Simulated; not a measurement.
# Sc3Pd, PBE: a self-consistent calculation at fixed positions

Program: an electronic-structure code (development build), plane waves with its own PAW datasets. The cell is a known structure type with other elements put in, at an estimated volume. It was generated, and needn't be a real material.

## Input

Lengths are in Å, energies in eV and positions fractional. Keys for the starting density, mixing and convergence are left out.

```yaml
crystal:
  lattice:
    - [0.0, 3.55431, 3.55431]
    - [3.55431, 0.0, 3.55431]
    - [3.55431, 3.55431, 0.0]
  atoms:
    - { symbol: Sc, position: [0.25, 0.25, 0.25] }
    - { symbol: Sc, position: [0.75, 0.75, 0.75] }
    - { symbol: Sc, position: [0.5, 0.5, 0.5] }
    - { symbol: Pd, position: [0.0, 0.0, 0.0] }
kpoints:
  mp_grid: { grid: [5, 5, 5], shift: [0.0, 0.0, 0.0] }
magnetization:
  spin_polarized: false
scf:
  occupations: { method: fermi_dirac }
  lower_state_search: "off"
hamiltonian:
  pseudopotentials: { kind: paw }
  xc: pbe
basis:
  ecutwfc: 420
```

## Result

- Free energy: -13381.1948 eV per cell, -3345.2987 eV per atom (its zero depends on the PAW datasets)
- Energy extrapolated to zero smearing: -13381.0722 eV per cell
- Valence electrons: 51
- k-points at the start of the run: 10
- Spin: not polarised

Electrons near each atom are the smooth valence density's integral over a sphere (radii in Å: Sc 1.40, Pd 1.40). The spheres may overlap, only waves up to 11 Å⁻¹ are summed, and the values aren't ionic charges.

| Atom | Electrons |
|---|---|
| Sc 1 | 9.43 |
| Sc 2 | 9.43 |
| Sc 3 | 9.51 |
| Pd 4 | 17.10 |

Long-wave Fourier components of the smooth valence density, as its integral over the cell times exp(-iG·r), in electrons:

| h k l | d, Å | Re | Im |
|---|---|---|---|
| 0 0 1 | 4.104 | 6.35 | 0.00 |
| 0 1 0 | 4.104 | 6.35 | 0.00 |
| 1 0 0 | 4.104 | 6.35 | 0.00 |
| 1 1 1 | 4.104 | 6.35 | 0.00 |
| 0 1 1 | 3.554 | 5.98 | 0.00 |
| 1 0 1 | 3.554 | 5.98 | 0.00 |
| 1 1 0 | 3.554 | 5.98 | 0.00 |
| 1 2 1 | 2.513 | 25.8 | 0.00 |
| 2 1 1 | 2.513 | 25.8 | 0.00 |
| 0 1 -1 | 2.513 | 25.8 | 0.00 |
| 1 0 -1 | 2.513 | 25.8 | 0.00 |
| 1 1 2 | 2.513 | 25.8 | 0.00 |
| 1 -1 0 | 2.513 | 25.8 | 0.00 |
| 0 1 2 | 2.143 | 3.53 | 0.00 |

This state isn't known to be the ground state.
